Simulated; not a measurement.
# FeIrF6, a composed functional: a self-consistent calculation at fixed positions

Program: an electronic-structure code (development build), plane waves with its own PAW datasets. The cell is disordered. It was generated, and needn't be a real material.

## Input

Lengths are in Å, energies in eV and positions fractional. Keys for the starting density, mixing and convergence are left out.

```yaml
crystal:
  lattice:
    - [4.777367, -0.298785, -0.288736]
    - [0.42386, 5.217778, -0.551848]
    - [0.729777, 1.307684, 4.37105]
  atoms:
    - { symbol: Fe, position: [0.068367, 0.934326, 0.731084] }
    - { symbol: Ir, position: [0.428102, 0.252085, 0.112548] }
    - { symbol: F, position: [0.132365, 0.658552, 0.299093] }
    - { symbol: F, position: [0.927805, 0.479117, 0.033876] }
    - { symbol: F, position: [0.441727, 0.513235, 0.553435] }
    - { symbol: F, position: [0.813987, 0.347453, 0.465309] }
    - { symbol: F, position: [0.555529, 0.758398, 0.982651] }
    - { symbol: F, position: [0.586173, 0.870011, 0.539032] }
kpoints:
  mp_grid: { grid: [4, 4, 4], shift: [0.5, 0.5, 0.0] }
magnetization:
  spin_polarized: false
scf:
  occupations: { method: fermi_dirac }
  lower_state_search: "off"
hamiltonian:
  pseudopotentials: { kind: paw }
  xc: { exchange: r2scan, correlation: pbe }
basis:
  ecutwfc: 500
```

## Result

- Free energy: -21266.0780 eV per cell, -2658.2598 eV per atom (its zero depends on the PAW datasets)
- Energy extrapolated to zero smearing: -21265.8943 eV per cell
- Valence electrons: 75
- k-points at the start of the run: 32
- Spin: not polarised

Electrons near each atom are the smooth valence density's integral over a sphere (radii in Å: Fe 1.40, Ir 1.40, F 0.96). The spheres may overlap, only waves up to 11 Å⁻¹ are summed, and the values aren't ionic charges.

| Atom | Electrons |
|---|---|
| Fe 1 | 14.34 |
| Ir 2 | 14.93 |
| F 3 | 6.52 |
| F 4 | 6.53 |
| F 5 | 6.48 |
| F 6 | 6.53 |
| F 7 | 6.55 |
| F 8 | 6.54 |

Long-wave Fourier components of the smooth valence density, as its integral over the cell times exp(-iG·r), in electrons:

| h k l | d, Å | Re | Im |
|---|---|---|---|
| 0 1 0 | 5.164 | -2.96 | 2.85 |
| 1 0 0 | 4.779 | -4.61 | -4.17 |
| 0 0 1 | 4.518 | 0.49 | 0.30 |
| 0 1 1 | 3.781 | -11.7 | 9.80 |
| 1 1 0 | 3.523 | 4.56 | 1.90 |
| 1 -1 0 | 3.492 | 1.65 | -9.14 |
| 1 0 1 | 3.422 | -3.49 | 4.83 |
| 1 0 -1 | 3.160 | -1.69 | -11.2 |
| 0 1 -1 | 3.116 | 8.53 | -19.0 |
| 1 1 1 | 3.076 | -4.38 | 15.1 |
| 1 -1 -1 | 2.865 | 3.56 | -20.9 |
| 1 -1 1 | 2.671 | 0.96 | 5.19 |
| 0 2 0 | 2.582 | -0.84 | 13.9 |
| 1 1 -1 | 2.553 | -21.0 | -10.6 |

This state isn't known to be the ground state.
